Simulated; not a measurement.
# Bi2Ag2K4, a composed functional: a self-consistent calculation at fixed positions

Program: an electronic-structure code (development build), plane waves with its own PAW datasets. The cell is strained, with displaced atoms. It was generated, and needn't be a real material.

## Input

Lengths are in Å, energies in eV and positions fractional. Keys for the starting density, mixing and convergence are left out.

```yaml
crystal:
  lattice:
    - [5.260663, 4.008112, 0.14661]
    - [5.257574, -4.00422, 0.129684]
    - [-0.165619, -0.012785, -6.318622]
  atoms:
    - { symbol: Bi, position: [0.227603, 0.80202, 0.763752] }
    - { symbol: Bi, position: [0.761171, 0.251383, 0.259176] }
    - { symbol: Ag, position: [0.491802, 0.47911, 0.020122] }
    - { symbol: Ag, position: [0.511581, 0.48523, 0.508277] }
    - { symbol: K, position: [0.659587, 0.972434, 0.730616] }
    - { symbol: K, position: [0.310621, 0.037203, 0.203776] }
    - { symbol: K, position: [0.933846, 0.696328, 0.277507] }
    - { symbol: K, position: [0.0291, 0.321855, 0.798081] }
kpoints:
  mp_grid: { grid: [3, 3, 3], shift: [0.5, 0.5, 0.0] }
magnetization:
  spin_polarized: false
scf:
  occupations: { method: fermi_dirac, width: 0.0631 }
  lower_state_search: "off"
hamiltonian:
  pseudopotentials: { kind: paw }
  xc: { exchange: b88, correlation: pbe }
basis:
  ecutwfc: 420
```

## Result

- Free energy: -46270.4937 eV per cell, -5783.8117 eV per atom (its zero depends on the PAW datasets)
- Energy extrapolated to zero smearing: -46270.4937 eV per cell
- Valence electrons: 104
- k-points at the start of the run: 14
- Spin: not polarised

Electrons near each atom are the smooth valence density's integral over a sphere (radii in Å: Bi 1.40, Ag 1.40, K 1.40). The spheres may overlap, only waves up to 11 Å⁻¹ are summed, and the values aren't ionic charges.

| Atom | Electrons |
|---|---|
| Bi 1 | 12.98 |
| Bi 2 | 13.14 |
| Ag 3 | 18.14 |
| Ag 4 | 18.12 |
| K 5 | 7.86 |
| K 6 | 7.87 |
| K 7 | 7.85 |
| K 8 | 7.85 |

Long-wave Fourier components of the smooth valence density, as the integral over the cell of the density times exp(-iG·r), in electrons:

| h k l | d, Å | Re | Im |
|---|---|---|---|
| 1 0 0 | 6.373 | -24.2 | 1.46 |
| 0 1 0 | 6.370 | -21.1 | -4.61 |
| 0 0 1 | 6.312 | 2.45 | -1.23 |
| 1 1 0 | 5.254 | 38.7 | -0.94 |
| 1 0 -1 | 4.566 | -13.7 | -7.85 |
| 0 1 -1 | 4.549 | 13.8 | -7.01 |
| 0 1 1 | 4.421 | -11.4 | 2.03 |
| 1 0 1 | 4.408 | 14.9 | -5.74 |
| 1 1 -1 | 4.146 | -2.23 | -0.74 |
| 1 -1 0 | 4.006 | 5.52 | -8.35 |
| 1 1 1 | 3.938 | 0.30 | -3.30 |
| 1 -1 -1 | 3.389 | 15.7 | 4.39 |
| 1 -1 1 | 3.376 | -16.9 | -2.12 |
| 2 1 0 | 3.210 | -38.2 | -4.62 |

This state isn't known to be the ground state.
